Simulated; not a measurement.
# H3Ni9, a composed functional: a self-consistent calculation at fixed positions

Program: an electronic-structure code (development build), plane waves with its own PAW datasets. The cell is a known structure type with other elements put in, at an estimated volume. It was generated, and needn't be a real material.

## Input

Lengths are in Å, energies in eV and positions fractional. Keys for the starting density, mixing and convergence are left out.

```yaml
crystal:
  lattice:
    - [4.275771, 0.0, 0.0]
    - [-2.137886, 1.23431, 6.927542]
    - [2.137886, -3.702929, 0.0]
  atoms:
    - { symbol: H, position: [0.0, 0.0, 0.0] }
    - { symbol: Ni, position: [0.5, 0.5, 0.5] }
    - { symbol: H, position: [0.1399, 0.4197, 0.1399] }
    - { symbol: H, position: [0.8601, 0.5803, 0.8601] }
    - { symbol: Ni, position: [0.3328, 0.9984, 0.3328] }
    - { symbol: Ni, position: [0.6672, 0.0016, 0.6672] }
    - { symbol: Ni, position: [0.5893, 0.2409, 0.5893] }
    - { symbol: Ni, position: [0.5893, 0.2409, 0.0623] }
    - { symbol: Ni, position: [0.0623, 0.2409, 0.5893] }
    - { symbol: Ni, position: [0.4107, 0.7591, 0.4107] }
    - { symbol: Ni, position: [0.9377, 0.7591, 0.4107] }
    - { symbol: Ni, position: [0.4107, 0.7591, 0.9377] }
kpoints:
  mp_grid: { grid: [5, 3, 5], shift: [0.0, 0.0, 0.0] }
magnetization:
  spin_polarized: false
scf:
  occupations: { method: fermi_dirac }
  lower_state_search: "off"
hamiltonian:
  pseudopotentials: { kind: paw }
  xc: { exchange: { b88: 0.5, pbe: 0.5 }, correlation: lda }
basis:
  ecutwfc: 420
```

## Result

- Free energy: -52897.8567 eV per cell, -4408.1547 eV per atom (its zero depends on the PAW datasets)
- Energy extrapolated to zero smearing: -52897.6377 eV per cell
- Valence electrons: 165
- k-points at the start of the run: 24
- Spin: not polarised

Electrons near each atom are the smooth valence density's integral over a sphere (radii in Å: H 0.66, Ni 1.38). The spheres may overlap, only waves up to 11 Å⁻¹ are summed, and the values aren't ionic charges.

| Atom | Electrons |
|---|---|
| H 1 | 0.49 |
| Ni 2 | 18.20 |
| H 3 | 0.49 |
| H 4 | 0.49 |
| Ni 5 | 19.41 |
| Ni 6 | 19.41 |
| Ni 7 | 19.14 |
| Ni 8 | 19.14 |
| Ni 9 | 19.14 |
| Ni 10 | 19.14 |
| Ni 11 | 19.14 |
| Ni 12 | 19.14 |

Long-wave Fourier components of the smooth valence density, as its integral over the cell times exp(-iG·r), in electrons:

| h k l | d, Å | Re | Im |
|---|---|---|---|
| 0 1 0 | 6.928 | 22.1 | 0.00 |
| 0 0 1 | 3.646 | -50.5 | 0.00 |
| 1 0 0 | 3.646 | -50.5 | 0.00 |
| 1 -1 1 | 3.646 | -50.5 | 0.00 |
| 0 1 -1 | 3.488 | -20.8 | 0.00 |
| 1 0 1 | 3.488 | -20.8 | 0.00 |
| 1 -1 0 | 3.488 | -20.8 | 0.00 |
| 0 2 0 | 3.464 | -41.4 | 0.00 |
| 0 1 1 | 3.015 | 17.2 | 0.00 |
| 1 1 0 | 3.015 | 17.2 | 0.00 |
| 1 -2 1 | 3.015 | 17.2 | 0.00 |
| 0 2 -1 | 2.765 | -8.42 | 0.00 |
| 1 1 1 | 2.765 | -8.42 | 0.00 |
| 1 -2 0 | 2.765 | -8.42 | 0.00 |

This state isn't known to be the ground state.
